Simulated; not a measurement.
# Ru12C4, PBEsol: a self-consistent calculation at fixed positions

Program: an electronic-structure code (development build), plane waves with its own PAW datasets. The cell is a known structure type with other elements put in, at an estimated volume. It was generated, and needn't be a real material.

## Input

Lengths are in Å, energies in eV and positions fractional. Keys for the starting density, mixing and convergence are left out.

```yaml
crystal:
  lattice:
    - [4.824017, 0.0, 0.0]
    - [0.0, 6.191604, 0.0]
    - [0.0, 0.0, 4.278647]
  atoms:
    - { symbol: Ru, position: [0.5263, 0.75, 0.1378] }
    - { symbol: Ru, position: [0.9737, 0.25, 0.6378] }
    - { symbol: Ru, position: [0.0263, 0.75, 0.3622] }
    - { symbol: Ru, position: [0.4737, 0.25, 0.8622] }
    - { symbol: Ru, position: [0.3182, 0.4397, 0.3372] }
    - { symbol: Ru, position: [0.1818, 0.5603, 0.8372] }
    - { symbol: Ru, position: [0.8182, 0.0603, 0.1628] }
    - { symbol: Ru, position: [0.6818, 0.9397, 0.6628] }
    - { symbol: Ru, position: [0.6818, 0.5603, 0.6628] }
    - { symbol: Ru, position: [0.8182, 0.4397, 0.1628] }
    - { symbol: Ru, position: [0.1818, 0.9397, 0.8372] }
    - { symbol: Ru, position: [0.3182, 0.0603, 0.3372] }
    - { symbol: C, position: [0.379, 0.75, 0.548] }
    - { symbol: C, position: [0.121, 0.25, 0.048] }
    - { symbol: C, position: [0.879, 0.75, 0.952] }
    - { symbol: C, position: [0.621, 0.25, 0.452] }
kpoints:
  mp_grid: { grid: [4, 3, 4], shift: [0.0, 0.5, 0.0] }
magnetization:
  spin_polarized: false
scf:
  occupations: { method: fermi_dirac }
  lower_state_search: "off"
hamiltonian:
  pseudopotentials: { kind: paw }
  xc: pbesol
basis:
  ecutwfc: 420
```

## Result

- Free energy: -70745.8449 eV per cell, -4421.6153 eV per atom (its zero depends on the PAW datasets)
- Energy extrapolated to zero smearing: -70745.6921 eV per cell
- Valence electrons: 208
- k-points at the start of the run: 18
- Spin: not polarised

Electrons near each atom are the smooth valence density's integral over a sphere (radii in Å: Ru 1.40, C 1.06). The spheres may overlap, only waves up to 11 Å⁻¹ are summed, and the values aren't ionic charges.

| Atom | Electrons |
|---|---|
| Ru 1 | 17.44 |
| Ru 2 | 17.44 |
| Ru 3 | 17.44 |
| Ru 4 | 17.44 |
| Ru 5 | 17.48 |
| Ru 6 | 17.48 |
| Ru 7 | 17.48 |
| Ru 8 | 17.48 |
| Ru 9 | 17.48 |
| Ru 10 | 17.48 |
| Ru 11 | 17.48 |
| Ru 12 | 17.48 |
| C 13 | 5.10 |
| C 14 | 5.10 |
| C 15 | 5.10 |
| C 16 | 5.10 |

Long-wave Fourier components of the smooth valence density, as its integral over the cell times exp(-iG·r), in electrons:

| h k l | d, Å | Re | Im |
|---|---|---|---|
| 0 1 1 | 3.520 | 2.57 | 0.00 |
| 0 1 -1 | 3.520 | -2.57 | 0.00 |
| 1 0 1 | 3.201 | -1.68 | 0.00 |
| 1 0 -1 | 3.201 | -1.68 | 0.00 |
| 0 2 0 | 3.096 | 8.40 | 0.00 |
| 1 1 1 | 2.844 | 3.20 | 0.00 |
| 1 1 -1 | 2.844 | 3.20 | 0.00 |
| 1 -1 1 | 2.844 | -3.20 | 0.00 |
| 1 -1 -1 | 2.844 | -3.20 | 0.00 |
| 2 0 0 | 2.412 | -10.7 | 0.00 |
| 2 1 0 | 2.248 | 18.3 | 0.00 |
| 2 -1 0 | 2.248 | -18.3 | 0.00 |
| 1 2 1 | 2.225 | 21.7 | 0.00 |
| 1 2 -1 | 2.225 | 21.7 | 0.00 |

This state isn't known to be the ground state.
